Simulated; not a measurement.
# C3H4, BLYP: a self-consistent calculation at fixed positions

Program: an electronic-structure code (development build), plane waves with its own PAW datasets. The system is an isolated atom, molecule or cluster in a periodic box.

## Input

Lengths are in Å, energies in eV and positions fractional. Keys for the starting density, mixing and convergence are left out.

```yaml
crystal:
  lattice:
    - [12.478815, 0.0, 0.0]
    - [0.0, 14.698504, 0.0]
    - [0.0, 0.0, 12.106745]
  atoms:
    - { symbol: C, position: [0.543502239, 0.584367388, 0.488630461] }
    - { symbol: C, position: [0.516401766, 0.500670946, 0.494003011] }
    - { symbol: C, position: [0.470833455, 0.40149008, 0.504101292] }
    - { symbol: H, position: [0.578710344, 0.642331258, 0.478926839] }
    - { symbol: H, position: [0.423843574, 0.393475746, 0.434236905] }
    - { symbol: H, position: [0.421289656, 0.400892304, 0.565763095] }
    - { symbol: H, position: [0.537713548, 0.357668742, 0.513579816] }
kpoints:
  mp_grid: { grid: [1, 1, 1], shift: [0.0, 0.0, 0.0] }
magnetization:
  spin_polarized: false
scf:
  occupations: { method: fermi_dirac }
  lower_state_search: "off"
hamiltonian:
  pseudopotentials: { kind: paw }
  xc: blyp
basis:
  ecutwfc: 420
```

## Result

- Free energy: -816.9446 eV per cell, -116.7064 eV per atom (its zero depends on the PAW datasets)
- Energy extrapolated to zero smearing: -816.9446 eV per cell
- Valence electrons: 16
- k-points at the start of the run: 1
- Spin: not polarised

Electrons near each atom are the smooth valence density's integral over a sphere (radii in Å: C 1.06, H 0.66). The spheres may overlap, only waves up to 11 Å⁻¹ are summed, and the values aren't ionic charges.

| Atom | Electrons |
|---|---|
| C 1 | 4.43 |
| C 2 | 4.25 |
| C 3 | 4.75 |
| H 4 | 1.01 |
| H 5 | 0.94 |
| H 6 | 1.04 |
| H 7 | 0.91 |

Long-wave Fourier components of the smooth valence density, as its integral over the cell times exp(-iG·r), in electrons:

| h k l | d, Å | Re | Im |
|---|---|---|---|
| 0 1 0 | 14.698 | -13.3 | -1.36 |
| 1 0 0 | 12.479 | -14.9 | 0.54 |
| 0 0 1 | 12.107 | -15.3 | -0.37 |
| 1 1 0 | 9.513 | 10.9 | 0.83 |
| 1 -1 0 | 9.513 | 14.0 | -1.78 |
| 0 1 1 | 9.345 | 13.0 | 1.58 |
| 0 1 -1 | 9.345 | 12.4 | 0.94 |
| 1 0 1 | 8.689 | 14.4 | -0.23 |
| 1 0 -1 | 8.689 | 14.1 | -0.91 |
| 1 1 1 | 7.480 | -10.8 | -0.94 |
| 1 1 -1 | 7.480 | -9.99 | -0.50 |
| 1 -1 1 | 7.480 | -13.2 | 1.34 |
| 1 -1 -1 | 7.480 | -13.6 | 2.08 |
| 0 2 0 | 7.349 | 6.90 | 1.83 |

This state isn't known to be the ground state.
